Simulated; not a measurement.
# Ga4Eu2, r2SCAN: a self-consistent calculation at fixed positions

Program: an electronic-structure code (development build), plane waves with its own PAW datasets. The cell matches entry 1524294 of the Crystallography Open Database, at 0.962 times its volume per atom.

## Input

Lengths are in Å, energies in eV and positions fractional. Keys for the starting density, mixing and convergence are left out.

```yaml
crystal:
  lattice:
    - [2.14433361, 3.71409438, 0.0]
    - [-2.14433361, 3.71409438, 4.46139835]
    - [4.28866722, 0.0, 4.46139835]
  atoms:
    - { symbol: Ga, position: [0.25, 0.4167, 0.0833] }
    - { symbol: Ga, position: [0.75, 0.9167, 0.5833] }
    - { symbol: Ga, position: [0.24995, 0.08335, 0.41665] }
    - { symbol: Ga, position: [0.74995, 0.58335, 0.91665] }
    - { symbol: Eu, position: [0.0, 0.0, 0.0] }
    - { symbol: Eu, position: [0.5, 0.5, 0.5] }
kpoints:
  mp_grid: { grid: [5, 3, 3], shift: [0.5, 0.5, 0.5] }
magnetization:
  spin_polarized: true
scf:
  occupations: { method: fermi_dirac }
hamiltonian:
  pseudopotentials: { kind: paw }
  xc: r2scan
basis:
  ecutwfc: 500
```

## Result

- Free energy: -32725.4511 eV per cell, -5454.2418 eV per atom (its zero depends on the PAW datasets)
- Energy extrapolated to zero smearing: -32725.3417 eV per cell
- Valence electrons: 86
- k-points at the start of the run: 23
- Spin: collinear
- Total spin moment of the cell: about 14.0 μB

Electrons near each atom are the smooth valence density's integral over a sphere (radii in Å: Ga 1.40, Eu 1.40). The spheres may overlap, only waves up to 11 Å⁻¹ are summed, and the values aren't ionic charges. The spin moments are the program's own, from other spheres that don't overlap.

| Atom | Electrons | Spin moment, μB |
|---|---|---|
| Ga 1 | 12.22 | -0.01 |
| Ga 2 | 12.22 | -0.01 |
| Ga 3 | 12.22 | -0.01 |
| Ga 4 | 12.22 | -0.01 |
| Eu 5 | 14.73 | 6.80 |
| Eu 6 | 14.73 | 6.80 |

Long-wave Fourier components of the smooth valence density, as its integral over the cell times exp(-iG·r), in electrons:

| h k l | d, Å | Re | Im |
|---|---|---|---|
| 0 1 1 | 4.461 | -18.0 | 0.00 |
| 1 0 1 | 3.714 | 2.47 | -0.01 |
| 0 1 -1 | 3.714 | 2.45 | 0.01 |
| 1 1 0 | 3.714 | 2.48 | 0.00 |
| 0 2 0 | 2.854 | 36.3 | -0.01 |
| 1 -1 0 | 2.854 | 36.3 | 0.01 |
| 0 0 2 | 2.854 | 36.3 | 0.01 |
| 1 1 2 | 2.854 | 36.3 | 0.01 |
| 1 0 -1 | 2.854 | 36.2 | 0.00 |
| 1 2 1 | 2.854 | 36.2 | 0.00 |
| 0 2 2 | 2.231 | 44.0 | 0.00 |
| 1 -1 2 | 2.144 | 42.4 | 0.02 |
| 1 2 -1 | 2.144 | 42.4 | -0.01 |
| 2 1 1 | 2.144 | 42.4 | 0.01 |

This state isn't known to be the ground state.
